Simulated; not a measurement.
# F12Bi4, PBEsol: a self-consistent calculation at fixed positions

Program: an electronic-structure code (development build), plane waves with its own PAW datasets. The cell is a slab in vacuum. It was generated, and needn't be a real material.

## Input

Lengths are in Å, energies in eV and positions fractional. Keys for the starting density, mixing and convergence are left out.

```yaml
crystal:
  lattice:
    - [5.461256, 0.0, 0.0]
    - [-0.136898, -7.368181, 0.0]
    - [0.0, 0.0, 21.3820338]
  atoms:
    - { symbol: F, position: [0.337699, 0.745343, 0.48063803] }
    - { symbol: F, position: [0.170022, 0.745744, 0.63842403] }
    - { symbol: F, position: [0.86294, 0.245564, 0.59676458] }
    - { symbol: F, position: [0.653134, 0.242594, 0.4461424] }
    - { symbol: F, position: [0.851232, 0.927429, 0.51323898] }
    - { symbol: F, position: [0.647987, 0.943455, 0.36157597] }
    - { symbol: F, position: [0.391675, 0.458383, 0.5582152] }
    - { symbol: F, position: [0.139714, 0.450849, 0.40523674] }
    - { symbol: Bi, position: [0.991232, 0.73776, 0.45288113] }
    - { symbol: Bi, position: [0.527781, 0.769469, 0.59991628] }
    - { symbol: Bi, position: [0.492806, 0.26353, 0.62299639] }
    - { symbol: Bi, position: [0.042806, 0.24902, 0.47699695] }
    - { symbol: F, position: [0.849252, 0.575235, 0.51366627] }
    - { symbol: F, position: [0.634955, 0.561476, 0.37082219] }
    - { symbol: F, position: [0.366762, 0.070169, 0.55800338] }
    - { symbol: F, position: [0.160555, 0.079176, 0.41412213] }
kpoints:
  mp_grid: { grid: [4, 3, 1], shift: [0.0, 0.0, 0.0] }
magnetization:
  spin_polarized: false
scf:
  occupations: { method: fermi_dirac }
hamiltonian:
  pseudopotentials: { kind: paw }
  xc: pbesol
basis:
  ecutwfc: 420
efield:
  axis: 3
  dipole_correction: true
```

## Result

- Free energy: -58564.5625 eV per cell, -3660.2852 eV per atom (its zero depends on the PAW datasets)
- Energy extrapolated to zero smearing: -58564.3272 eV per cell
- Valence electrons: 144
- k-points at the start of the run: 7
- Spin: not polarised

Electrons near each atom are the smooth valence density's integral over a sphere (radii in Å: F 0.96, Bi 1.40). The spheres may overlap, only waves up to 11 Å⁻¹ are summed, and the values aren't ionic charges.

| Atom | Electrons |
|---|---|
| F 1 | 6.69 |
| F 2 | 6.63 |
| F 3 | 6.65 |
| F 4 | 6.58 |
| F 5 | 6.70 |
| F 6 | 6.36 |
| F 7 | 6.66 |
| F 8 | 6.62 |
| Bi 9 | 13.01 |
| Bi 10 | 12.49 |
| Bi 11 | 12.78 |
| Bi 12 | 12.75 |
| F 13 | 6.76 |
| F 14 | 6.38 |
| F 15 | 6.66 |
| F 16 | 6.69 |

Long-wave Fourier components of the smooth valence density, as its integral over the cell times exp(-iG·r), in electrons:

| h k l | d, Å | Re | Im |
|---|---|---|---|
| 0 0 1 | 21.382 | -123 | 6.63 |
| 0 0 2 | 10.691 | 71.0 | -7.94 |
| 0 1 0 | 7.368 | -1.10 | 0.96 |
| 0 0 3 | 7.127 | -15.8 | 2.47 |
| 0 1 1 | 6.966 | 3.40 | 0.16 |
| 0 1 -1 | 6.966 | -1.35 | -0.72 |
| 0 1 2 | 6.067 | -3.72 | -1.92 |
| 0 1 -2 | 6.067 | 2.37 | 0.46 |
| 1 0 0 | 5.460 | -2.42 | -0.69 |
| 0 0 4 | 5.346 | -18.1 | 6.78 |
| 1 0 1 | 5.290 | 2.93 | -12.6 |
| 1 0 -1 | 5.290 | -8.72 | 15.0 |
| 0 1 3 | 5.123 | 1.45 | 1.90 |
| 0 1 -3 | 5.123 | -1.68 | -1.96 |

This state isn't known to be the ground state.
